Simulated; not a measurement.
# Ni2Rh2Tm, HSE06: a self-consistent calculation at fixed positions

Program: an electronic-structure code (development build), plane waves with its own PAW datasets. The cell is a known structure type with other elements put in, at an estimated volume. It was generated, and needn't be a real material.

## Input

Lengths are in Å, energies in eV and positions fractional. Keys for the starting density, mixing and convergence are left out.

```yaml
crystal:
  lattice:
    - [0.0, 3.835191, 0.0]
    - [3.835191, 0.0, 0.0]
    - [1.917595, 1.917595, -4.662197]
  atoms:
    - { symbol: Ni, position: [0.75, 0.25, 0.5] }
    - { symbol: Ni, position: [0.25, 0.75, 0.5] }
    - { symbol: Rh, position: [0.375, 0.375, 0.25] }
    - { symbol: Rh, position: [0.625, 0.625, 0.75] }
    - { symbol: Tm, position: [0.0, 0.0, 0.0] }
kpoints:
  mp_grid: { grid: [3, 3, 2], shift: [0, 0, 0] }
magnetization:
  spin_polarized: false
scf:
  occupations: { method: fermi_dirac, width: 0.0445 }
hamiltonian:
  pseudopotentials: { kind: paw }
  xc: hse06
basis:
  ecutwfc: 420
```

## Result

The hybrid ran on the mesh above. Its free energy and density were then corrected to a 5×5×4 mesh, by adding the change that a PBE run showed between the two meshes.

- Free energy: -37392.6567 eV per cell, -7478.5313 eV per atom (its zero depends on the PAW datasets)
- Valence electrons: 93
- k-points at the start of the run: 8
- Spin: not polarised

Electrons near each atom are the smooth valence density's integral over a sphere (radii in Å: Ni 1.38, Rh 1.40, Tm 1.40). The spheres may overlap, only waves up to 11 Å⁻¹ are summed, and the values aren't ionic charges.

| Atom | Electrons |
|---|---|
| Ni 1 | 18.66 |
| Ni 2 | 18.66 |
| Rh 3 | 16.92 |
| Rh 4 | 16.92 |
| Tm 5 | 20.87 |

Long-wave Fourier components of the smooth valence density, as its integral over the cell times exp(-iG·r), in electrons:

| h k l | d, Å | Re | Im |
|---|---|---|---|
| 0 0 1 | 4.662 | -12.7 | 0.00 |
| 0 1 0 | 3.547 | -0.07 | 0.00 |
| 1 0 0 | 3.547 | -0.07 | 0.00 |
| 0 1 1 | 3.547 | -0.07 | 0.00 |
| 1 0 1 | 3.547 | -0.07 | 0.00 |
| 1 -1 0 | 2.712 | 8.20 | 0.00 |
| 1 1 1 | 2.712 | 8.21 | 0.00 |
| 0 1 2 | 2.415 | 25.7 | 0.00 |
| 0 1 -1 | 2.415 | 25.7 | 0.00 |
| 1 0 2 | 2.415 | 25.7 | 0.00 |
| 1 0 -1 | 2.415 | 25.7 | 0.00 |
| 1 1 0 | 2.344 | 36.9 | 0.00 |
| 1 -1 1 | 2.344 | 36.9 | 0.00 |
| 1 -1 -1 | 2.344 | 36.9 | 0.00 |

A later search on this cell and these settings reached a state 103 meV per atom lower, so the state above isn't the ground state.
